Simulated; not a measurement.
# B4Fe4Ho2, PBE: a self-consistent calculation at fixed positions

Program: an electronic-structure code (development build), plane waves with its own PAW datasets. The cell is disordered. It was generated, and needn't be a real material.

## Input

Lengths are in Å, energies in eV and positions fractional. Keys for the starting density, mixing and convergence are left out.

```yaml
crystal:
  lattice:
    - [4.817499, -0.490422, 0.003103]
    - [0.189048, 5.101844, -0.182619]
    - [0.115334, 0.495157, 4.982016]
  atoms:
    - { symbol: B, position: [0.123891, 0.177629, 0.318894] }
    - { symbol: B, position: [0.198465, 0.56125, 0.189362] }
    - { symbol: B, position: [0.87115, 0.635596, 0.344732] }
    - { symbol: B, position: [0.183586, 0.844071, 0.369402] }
    - { symbol: Fe, position: [0.842941, 0.448584, 0.003739] }
    - { symbol: Fe, position: [0.283487, 0.196777, 0.94442] }
    - { symbol: Fe, position: [0.973919, 0.941516, 0.70394] }
    - { symbol: Fe, position: [0.071608, 0.419444, 0.608566] }
    - { symbol: Ho, position: [0.647202, 0.027271, 0.287936] }
    - { symbol: Ho, position: [0.457971, 0.74053, 0.804314] }
kpoints:
  mp_grid: { grid: [4, 4, 4], shift: [0.0, 0.5, 0.0] }
magnetization:
  spin_polarized: false
scf:
  occupations: { method: fermi_dirac }
  lower_state_search: "off"
hamiltonian:
  pseudopotentials: { kind: paw }
  xc: pbe
basis:
  ecutwfc: 420
```

## Result

- Free energy: -41175.0344 eV per cell, -4117.5034 eV per atom (its zero depends on the PAW datasets)
- Energy extrapolated to zero smearing: -41174.3756 eV per cell
- Valence electrons: 118
- k-points at the start of the run: 32
- Spin: not polarised

Electrons near each atom are the smooth valence density's integral over a sphere (radii in Å: B 1.15, Fe 1.40, Ho 1.40). The spheres may overlap, only waves up to 11 Å⁻¹ are summed, and the values aren't ionic charges.

| Atom | Electrons |
|---|---|
| B 1 | 3.15 |
| B 2 | 3.08 |
| B 3 | 3.15 |
| B 4 | 3.29 |
| Fe 5 | 16.12 |
| Fe 6 | 16.13 |
| Fe 7 | 16.04 |
| Fe 8 | 16.43 |
| Ho 9 | 19.42 |
| Ho 10 | 19.40 |

Long-wave Fourier components of the smooth valence density, as its integral over the cell times exp(-iG·r), in electrons:

| h k l | d, Å | Re | Im |
|---|---|---|---|
| 0 1 0 | 5.087 | 7.02 | -2.53 |
| 0 0 1 | 4.997 | 11.1 | 18.5 |
| 1 0 0 | 4.832 | 8.61 | -0.58 |
| 0 1 1 | 3.687 | -19.9 | -15.4 |
| 1 -1 0 | 3.624 | -8.52 | 17.5 |
| 1 0 1 | 3.505 | 6.57 | 8.49 |
| 0 1 -1 | 3.454 | 4.18 | 1.49 |
| 1 0 -1 | 3.443 | -30.2 | -11.1 |
| 1 1 0 | 3.394 | -19.4 | -8.90 |
| 1 -1 -1 | 2.981 | 8.95 | -32.3 |
| 1 -1 1 | 2.889 | -2.85 | 1.83 |
| 1 1 1 | 2.884 | 13.7 | -10.3 |
| 1 1 -1 | 2.738 | -22.0 | -26.8 |
| 0 2 0 | 2.544 | 12.2 | 8.43 |

This state isn't known to be the ground state.
